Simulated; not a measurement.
# Cs2O6N2, r2SCAN with spin-orbit coupling: a self-consistent calculation at fixed positions

Program: an electronic-structure code (development build), plane waves with its own PAW datasets. The cell is a known structure type with other elements put in, at an estimated volume. It was generated, and needn't be a real material.

## Input

Lengths are in Å, energies in eV and positions fractional. Keys for the starting density, mixing and convergence are left out.

```yaml
crystal:
  lattice:
    - [5.758709, 0.0, 0.0]
    - [0.0, 5.264844, 0.0]
    - [0.0, 0.0, 4.875646]
  atoms:
    - { symbol: Cs, position: [0.0, 0.5, 0.6] }
    - { symbol: Cs, position: [0.5, 0.0, 0.4] }
    - { symbol: O, position: [0.0, 0.0, 0.26] }
    - { symbol: O, position: [0.5, 0.5, 0.74] }
    - { symbol: O, position: [0.19, 0.0, 0.87] }
    - { symbol: O, position: [0.81, 0.0, 0.87] }
    - { symbol: O, position: [0.69, 0.5, 0.13] }
    - { symbol: O, position: [0.31, 0.5, 0.13] }
    - { symbol: "N", position: [0.0, 0.0, 0.0] }
    - { symbol: "N", position: [0.5, 0.5, 0.0] }
kpoints:
  mp_grid: { grid: [3, 4, 4], shift: [0.5, 0.0, 0.5] }
magnetization:
  noncollinear: true
  spin_orbit: true
scf:
  occupations: { method: fermi_dirac, width: 0.1256 }
hamiltonian:
  pseudopotentials: { kind: paw_fr }
  xc: r2scan
basis:
  ecutwfc: 500
```

## Result

- Free energy: -15521.6785 eV per cell, -1552.1679 eV per atom (its zero depends on the PAW datasets)
- Energy extrapolated to zero smearing: -15521.6785 eV per cell
- Valence electrons: 64
- k-points at the start of the run: 12
- Spin: spinor wavefunctions, with every site's spin moment under 0.01 μB

Electrons near each atom are the smooth valence density's integral over a sphere (radii in Å: Cs 1.40, O 0.95, N 1.02). The spheres may overlap, only waves up to 11 Å⁻¹ are summed, and the values aren't ionic charges.

| Atom | Electrons |
|---|---|
| Cs 1 | 6.73 |
| Cs 2 | 6.73 |
| O 3 | 5.98 |
| O 4 | 5.98 |
| O 5 | 5.97 |
| O 6 | 5.97 |
| O 7 | 5.97 |
| O 8 | 5.97 |
| N 9 | 6.61 |
| N 10 | 6.61 |

Long-wave Fourier components of the smooth valence density, as its integral over the cell times exp(-iG·r), in electrons:

| h k l | d, Å | Re | Im |
|---|---|---|---|
| 0 0 1 | 4.876 | 12.6 | 0.00 |
| 1 1 0 | 3.886 | 15.4 | 0.00 |
| 1 -1 0 | 3.886 | 15.4 | 0.00 |
| 1 0 1 | 3.721 | 0.00 | 0.50 |
| 1 0 -1 | 3.721 | 0.00 | -0.50 |
| 0 1 1 | 3.577 | 0.00 | -0.34 |
| 0 1 -1 | 3.577 | 0.00 | 0.34 |
| 1 1 1 | 3.039 | 14.6 | 0.00 |
| 1 1 -1 | 3.039 | 14.6 | 0.00 |
| 1 -1 1 | 3.039 | 14.6 | 0.00 |
| 1 -1 -1 | 3.039 | 14.6 | 0.00 |
| 2 0 0 | 2.879 | 6.79 | 0.00 |
| 0 2 0 | 2.632 | 33.8 | 0.00 |
| 2 0 1 | 2.479 | -6.40 | 0.00 |

This state isn't known to be the ground state.
